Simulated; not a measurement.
# Ga2Pt2Mn2, PBE: a self-consistent calculation at fixed positions

Program: an electronic-structure code (development build), plane waves with its own PAW datasets. The cell is strained, with displaced atoms. It was generated, and needn't be a real material.

## Input

Lengths are in Å, energies in eV and positions fractional. Keys for the starting density, mixing and convergence are left out.

```yaml
crystal:
  lattice:
    - [4.253437, -0.007247, -0.03383]
    - [-2.132995, 3.730154, 0.005465]
    - [-0.043584, -0.017033, 5.496638]
  atoms:
    - { symbol: Ga, position: [0.28295, 0.633253, 0.740437] }
    - { symbol: Ga, position: [0.68473, 0.337376, 0.278338] }
    - { symbol: Pt, position: [0.355392, 0.685579, 0.24535] }
    - { symbol: Pt, position: [0.668474, 0.333779, 0.744849] }
    - { symbol: Mn, position: [0.965315, 0.999428, 0.012429] }
    - { symbol: Mn, position: [0.009272, 0.993048, 0.525858] }
kpoints:
  mp_grid: { grid: [5, 5, 4], shift: [0.0, 0.0, 0.5] }
magnetization:
  spin_polarized: false
scf:
  occupations: { method: fermi_dirac }
  lower_state_search: "off"
hamiltonian:
  pseudopotentials: { kind: paw }
  xc: pbe
basis:
  ecutwfc: 420
```

## Result

- Free energy: -40409.7706 eV per cell, -6734.9618 eV per atom (its zero depends on the PAW datasets)
- Energy extrapolated to zero smearing: -40409.5712 eV per cell
- Valence electrons: 92
- k-points at the start of the run: 50
- Spin: not polarised

Electrons near each atom are the smooth valence density's integral over a sphere (radii in Å: Ga 1.40, Pt 1.40, Mn 1.40). The spheres may overlap, only waves up to 11 Å⁻¹ are summed, and the values aren't ionic charges.

| Atom | Electrons |
|---|---|
| Ga 1 | 12.57 |
| Ga 2 | 12.48 |
| Pt 3 | 17.17 |
| Pt 4 | 17.24 |
| Mn 5 | 14.34 |
| Mn 6 | 14.46 |

Long-wave Fourier components of the smooth valence density, as the integral over the cell of the density times exp(-iG·r), in electrons:

| h k l | d, Å | Re | Im |
|---|---|---|---|
| 0 0 1 | 5.496 | -2.63 | 1.27 |
| 0 1 0 | 3.727 | -0.18 | 0.15 |
| 1 -1 0 | 3.699 | -1.41 | 1.37 |
| 1 0 0 | 3.688 | 2.81 | 2.30 |
| 0 1 -1 | 3.093 | -3.85 | 2.95 |
| 1 0 -1 | 3.087 | 1.49 | -2.70 |
| 1 -1 -1 | 3.084 | -3.62 | 4.40 |
| 0 1 1 | 3.075 | 6.57 | -0.58 |
| 1 -1 1 | 3.054 | 5.93 | 5.20 |
| 1 0 1 | 3.039 | -0.16 | 5.38 |
| 0 0 2 | 2.748 | -17.6 | -3.93 |
| 1 0 -2 | 2.222 | 31.4 | 5.77 |
| 0 1 -2 | 2.218 | 28.3 | 4.68 |
| 1 -1 -2 | 2.217 | 28.7 | 4.94 |

This state isn't known to be the ground state. Spin polarisation was switched off, and a magnetic state may lie much lower.
